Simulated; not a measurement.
# Fe2Rb2S4, r2SCAN: a self-consistent calculation at fixed positions

Program: an electronic-structure code (development build), plane waves with its own PAW datasets. The cell matches entry 1008339 of the Crystallography Open Database, at 1.026 times its volume per atom.

## Input

Lengths are in Å, energies in eV and positions fractional. Keys for the starting density, mixing and convergence are left out.

```yaml
crystal:
  lattice:
    - [3.64283199, 5.9133608, 0.0]
    - [3.64283199, -5.9133608, 0.0]
    - [2.05175716, 0.0, -5.07828834]
  atoms:
    - { symbol: Fe, position: [0.9976, 0.0024, 0.75], spin: 4.0 }
    - { symbol: Fe, position: [0.0024, 0.9976, 0.25], spin: -4.0 }
    - { symbol: Rb, position: [0.3553, 0.6447, 0.75] }
    - { symbol: Rb, position: [0.6447, 0.3553, 0.25] }
    - { symbol: S, position: [0.2966, 0.0844, 0.9019] }
    - { symbol: S, position: [0.9156, 0.7034, 0.5981] }
    - { symbol: S, position: [0.7034, 0.9156, 0.0981] }
    - { symbol: S, position: [0.0844, 0.2966, 0.4019] }
kpoints:
  mp_grid: { grid: [3, 3, 4], shift: [0.0, 0.0, 0.5] }
magnetization:
  spin_polarized: true
scf:
  occupations: { method: fermi_dirac, width: 0.0488 }
hamiltonian:
  pseudopotentials: { kind: paw }
  xc: r2scan
basis:
  ecutwfc: 500
```

## Result

- Free energy: -19159.5050 eV per cell, -2394.9381 eV per atom (its zero depends on the PAW datasets)
- Energy extrapolated to zero smearing: -19159.5050 eV per cell
- Valence electrons: 74
- k-points at the start of the run: 12
- Spin: collinear
- Total spin moment of the cell: about 0.0 μB

Electrons near each atom are the smooth valence density's integral over a sphere (radii in Å: Fe 1.40, Rb 1.40, S 1.32). The spheres may overlap, only waves up to 11 Å⁻¹ are summed, and the values aren't ionic charges. The spin moments are the program's own, from other spheres that don't overlap.

| Atom | Electrons | Spin moment, μB |
|---|---|---|
| Fe 1 | 15.72 | 3.33 |
| Fe 2 | 15.72 | -3.33 |
| Rb 3 | 7.45 | 0.00 |
| Rb 4 | 7.45 | 0.00 |
| S 5 | 5.39 | 0.00 |
| S 6 | 5.39 | 0.00 |
| S 7 | 5.39 | 0.00 |
| S 8 | 5.39 | 0.00 |

Long-wave Fourier components of the smooth valence density, as its integral over the cell times exp(-iG·r), in electrons:

| h k l | d, Å | Re | Im |
|---|---|---|---|
| 1 -1 0 | 5.913 | 29.9 | 0.00 |
| 0 1 0 | 5.866 | 25.7 | 0.00 |
| 1 0 0 | 5.866 | 25.7 | 0.00 |
| 0 1 1 | 4.662 | -3.40 | 0.00 |
| 1 0 1 | 4.662 | 3.40 | 0.00 |
| 1 -1 1 | 3.853 | -2.87 | 0.00 |
| 1 -1 -1 | 3.853 | 2.87 | 0.00 |
| 2 -1 0 | 3.405 | 30.8 | 0.00 |
| 1 -2 0 | 3.405 | 30.8 | 0.00 |
| 1 1 0 | 3.378 | 24.3 | 0.00 |
| 0 1 -1 | 3.339 | 14.7 | 0.00 |
| 1 0 -1 | 3.339 | -14.7 | 0.00 |
| 2 -1 1 | 3.113 | -3.11 | 0.00 |
| 1 -2 -1 | 3.113 | 3.11 | 0.00 |

This state isn't known to be the ground state.
